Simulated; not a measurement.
# Fe2O4H2, r2SCAN: a self-consistent calculation at fixed positions

Program: an electronic-structure code (development build), plane waves with its own PAW datasets. The cell matches entry 1011026 of the Crystallography Open Database, at 0.963 times its volume per atom.

## Input

Lengths are in Å, energies in eV and positions fractional. Keys for the starting density, mixing and convergence are left out.

```yaml
crystal:
  lattice:
    - [-3.82108617, 0.0, 0.0]
    - [0.0, -6.17594161, 1.51066198]
    - [0.0, 6.17594161, 1.51066198]
  atoms:
    - { symbol: Fe, position: [0.75, 0.322, 0.678], spin: 4.0 }
    - { symbol: Fe, position: [0.25, 0.678, 0.322], spin: -4.0 }
    - { symbol: O, position: [0.75, 0.718, 0.282], spin: 0.0 }
    - { symbol: O, position: [0.25, 0.282, 0.718], spin: 0.0 }
    - { symbol: O, position: [0.75, 0.925, 0.075], spin: 0.0 }
    - { symbol: O, position: [0.25, 0.075, 0.925], spin: 0.0 }
    - { symbol: H, position: [0.0, 0.0, 0.0], spin: 0.0 }
    - { symbol: H, position: [0.5, 0.0, 0.0], spin: 0.0 }
kpoints:
  mp_grid: { grid: [5, 6, 6], shift: [0.0, 0.0, 0.0] }
magnetization:
  spin_polarized: true
scf:
  occupations: { method: fermi_dirac, width: 0.0243 }
hamiltonian:
  pseudopotentials: { kind: paw }
  xc: r2scan
total_charge: -1
basis:
  ecutwfc: 500
```

## Result

- Free energy: -11267.7969 eV per cell, -1408.4746 eV per atom (its zero depends on the PAW datasets)
- Energy extrapolated to zero smearing: -11267.7965 eV per cell
- Valence electrons: 59
- k-points at the start of the run: 39
- Spin: collinear
- Total spin moment of the cell: about 0.0 μB

Electrons near each atom are the smooth valence density's integral over a sphere (radii in Å: Fe 1.40, O 0.95, H 0.66). The spheres may overlap, only waves up to 11 Å⁻¹ are summed, and the values aren't ionic charges. The spin moments are the program's own, from other spheres that don't overlap.

| Atom | Electrons | Spin moment, μB |
|---|---|---|
| Fe 1 | 16.34 | 3.56 |
| Fe 2 | 16.34 | -3.56 |
| O 3 | 5.89 | -0.04 |
| O 4 | 5.89 | 0.04 |
| O 5 | 5.84 | 0.07 |
| O 6 | 5.84 | -0.07 |
| H 7 | 0.65 | 0.00 |
| H 8 | 0.65 | 0.00 |

Long-wave Fourier components of the smooth valence density, as its integral over the cell times exp(-iG·r), in electrons:

| h k l | d, Å | Re | Im |
|---|---|---|---|
| 0 1 -1 | 6.176 | -20.1 | 0.00 |
| 1 1 -1 | 3.249 | -22.4 | 0.00 |
| 1 -1 1 | 3.249 | 22.4 | 0.00 |
| 0 2 -2 | 3.088 | -0.75 | 0.00 |
| 0 0 1 | 2.935 | -2.62 | 0.00 |
| 0 1 0 | 2.935 | -2.62 | 0.00 |
| 0 1 -2 | 2.436 | 25.8 | 0.00 |
| 0 2 -1 | 2.436 | 25.8 | 0.00 |
| 1 2 -2 | 2.402 | 6.28 | 0.00 |
| 1 -2 2 | 2.402 | -6.28 | 0.00 |
| 1 0 1 | 2.328 | -6.75 | 0.00 |
| 1 0 -1 | 2.328 | 6.75 | 0.00 |
| 1 1 0 | 2.328 | 6.75 | 0.00 |
| 1 -1 0 | 2.328 | -6.75 | 0.00 |

This state isn't known to be the ground state.
